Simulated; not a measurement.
# In2Ni3Se2, r2SCAN: a self-consistent calculation at fixed positions

Program: an electronic-structure code (development build), plane waves with its own PAW datasets. The cell is a slab in vacuum. It was generated, and needn't be a real material.

## Input

Lengths are in Å, energies in eV and positions fractional. Keys for the starting density, mixing and convergence are left out.

```yaml
crystal:
  lattice:
    - [5.458778, 0.0, 0.0]
    - [-0.437573, 7.675234, 0.0]
    - [0.0, 0.0, 18.62338747]
  atoms:
    - { symbol: In, position: [0.361503, 0.638459, 0.54358465] }
    - { symbol: Ni, position: [0.142103, 0.859625, 0.45641536], spin: 2.0 }
    - { symbol: Ni, position: [0.611841, 0.355443, 0.46239473], spin: 2.0 }
    - { symbol: Ni, position: [0.911817, 0.64501, 0.52221714], spin: 2.0 }
    - { symbol: Se, position: [0.967916, 0.324805, 0.53523035] }
    - { symbol: Se, position: [0.801758, 0.895348, 0.53236216] }
    - { symbol: In, position: [0.371656, 0.12883, 0.52941877] }
kpoints:
  mp_grid: { grid: [4, 3, 1], shift: [0.0, 0.5, 0.0] }
magnetization:
  spin_polarized: true
scf:
  occupations: { method: fermi_dirac, width: 0.0162 }
hamiltonian:
  pseudopotentials: { kind: paw }
  xc: r2scan
efield:
  axis: 3
  dipole_correction: true
basis:
  ecutwfc: 500
```

## Result

- Free energy: -39710.9148 eV per cell, -5672.9878 eV per atom (its zero depends on the PAW datasets)
- Energy extrapolated to zero smearing: -39710.9145 eV per cell
- Valence electrons: 112
- k-points at the start of the run: 7
- Spin: collinear
- Total spin moment of the cell: about 2.0 μB

Electrons near each atom are the smooth valence density's integral over a sphere (radii in Å: In 1.40, Ni 1.38, Se 1.40). The spheres may overlap, only waves up to 11 Å⁻¹ are summed, and the values aren't ionic charges. The spin moments are the program's own, from other spheres that don't overlap.

| Atom | Electrons | Spin moment, μB |
|---|---|---|
| In 1 | 11.38 | -0.01 |
| Ni 2 | 17.34 | 0.76 |
| Ni 3 | 17.25 | 0.73 |
| Ni 4 | 17.90 | 0.30 |
| Se 5 | 14.99 | 0.01 |
| Se 6 | 15.24 | 0.02 |
| In 7 | 11.39 | 0.01 |

Long-wave Fourier components of the smooth valence density, as its integral over the cell times exp(-iG·r), in electrons:

| h k l | d, Å | Re | Im |
|---|---|---|---|
| 0 0 1 | 18.623 | -108 | 5.98 |
| 0 0 2 | 9.312 | 96.6 | -11.1 |
| 0 1 0 | 7.675 | -4.58 | 9.51 |
| 0 1 1 | 7.096 | 3.27 | -10.7 |
| 0 1 -1 | 7.096 | 5.75 | -7.56 |
| 0 0 3 | 6.208 | -79.8 | 14.9 |
| 0 1 2 | 5.923 | -1.90 | 11.1 |
| 0 1 -2 | 5.923 | -6.71 | 5.22 |
| 1 0 0 | 5.450 | 15.9 | 6.92 |
| 1 0 1 | 5.231 | -17.4 | -4.21 |
| 1 0 -1 | 5.231 | -13.7 | -9.91 |
| 0 1 3 | 4.827 | 0.58 | -10.5 |
| 0 1 -3 | 4.827 | 7.46 | -2.87 |
| 1 0 2 | 4.704 | 18.2 | 1.84 |

This state isn't known to be the ground state.
